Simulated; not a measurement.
# O6Mn2Hg2, a composed functional: a self-consistent calculation at fixed positions

Program: an electronic-structure code (development build), plane waves with its own PAW datasets. The cell is a known structure type with other elements put in, at an estimated volume. It was generated, and needn't be a real material.

## Input

Lengths are in Å, energies in eV and positions fractional. Keys for the starting density, mixing and convergence are left out.

```yaml
crystal:
  lattice:
    - [2.64417775, 4.57984861, 0.0]
    - [-2.64417775, 4.57984861, 0.0]
    - [-2.64417775, 1.52661291, 4.45899902]
  atoms:
    - { symbol: O, position: [0.665, 0.085, 0.75] }
    - { symbol: O, position: [0.25, 0.915, 0.75] }
    - { symbol: O, position: [0.835, 0.5, 0.75] }
    - { symbol: O, position: [0.75, 0.085, 0.25] }
    - { symbol: O, position: [0.335, 0.915, 0.25] }
    - { symbol: O, position: [0.165, 0.5, 0.25] }
    - { symbol: Mn, position: [0.0, 0.0, 0.0] }
    - { symbol: Mn, position: [0.5, 0.0, 0.5] }
    - { symbol: Hg, position: [0.25, 0.5, 0.75] }
    - { symbol: Hg, position: [0.75, 0.5, 0.25] }
kpoints:
  mp_grid: { grid: [4, 5, 4], shift: [0.0, 0.0, 0.5] }
magnetization:
  spin_polarized: false
scf:
  occupations: { method: fermi_dirac, width: 0.0622 }
  lower_state_search: "off"
hamiltonian:
  pseudopotentials: { kind: paw }
  xc: { exchange: { pbe: 0.39, rpw86: 0.61 }, correlation: lyp }
basis:
  ecutwfc: 420
```

## Result

- Free energy: -38948.1979 eV per cell, -3894.8198 eV per atom (its zero depends on the PAW datasets)
- Energy extrapolated to zero smearing: -38948.1253 eV per cell
- Valence electrons: 106
- k-points at the start of the run: 40
- Spin: not polarised

Electrons near each atom are the smooth valence density's integral over a sphere (radii in Å: O 0.95, Mn 1.40, Hg 1.40). The spheres may overlap, only waves up to 11 Å⁻¹ are summed, and the values aren't ionic charges.

| Atom | Electrons |
|---|---|
| O 1 | 5.66 |
| O 2 | 5.65 |
| O 3 | 5.66 |
| O 4 | 5.65 |
| O 5 | 5.66 |
| O 6 | 5.66 |
| Mn 7 | 15.44 |
| Mn 8 | 15.44 |
| Hg 9 | 18.56 |
| Hg 10 | 18.56 |

Long-wave Fourier components of the smooth valence density, as its integral over the cell times exp(-iG·r), in electrons:

| h k l | d, Å | Re | Im |
|---|---|---|---|
| 1 0 -1 | 3.779 | 1.06 | 0.00 |
| 0 1 0 | 3.779 | 1.06 | 0.00 |
| 1 1 1 | 3.779 | 1.06 | 0.00 |
| 1 0 1 | 2.701 | 35.8 | 0.00 |
| 0 1 2 | 2.701 | 35.8 | 0.00 |
| 1 1 -1 | 2.701 | 35.8 | 0.00 |
| 2 1 0 | 2.644 | 31.1 | 0.00 |
| 1 -1 -1 | 2.644 | 31.1 | 0.00 |
| 1 2 1 | 2.644 | 31.1 | 0.00 |
| 1 -1 0 | 2.274 | -13.4 | 0.00 |
| 1 -1 -2 | 2.274 | 13.4 | 0.00 |
| 2 1 1 | 2.274 | 13.4 | 0.00 |
| 2 1 -1 | 2.274 | -13.4 | 0.00 |
| 1 2 2 | 2.274 | -13.4 | 0.00 |

This state isn't known to be the ground state.
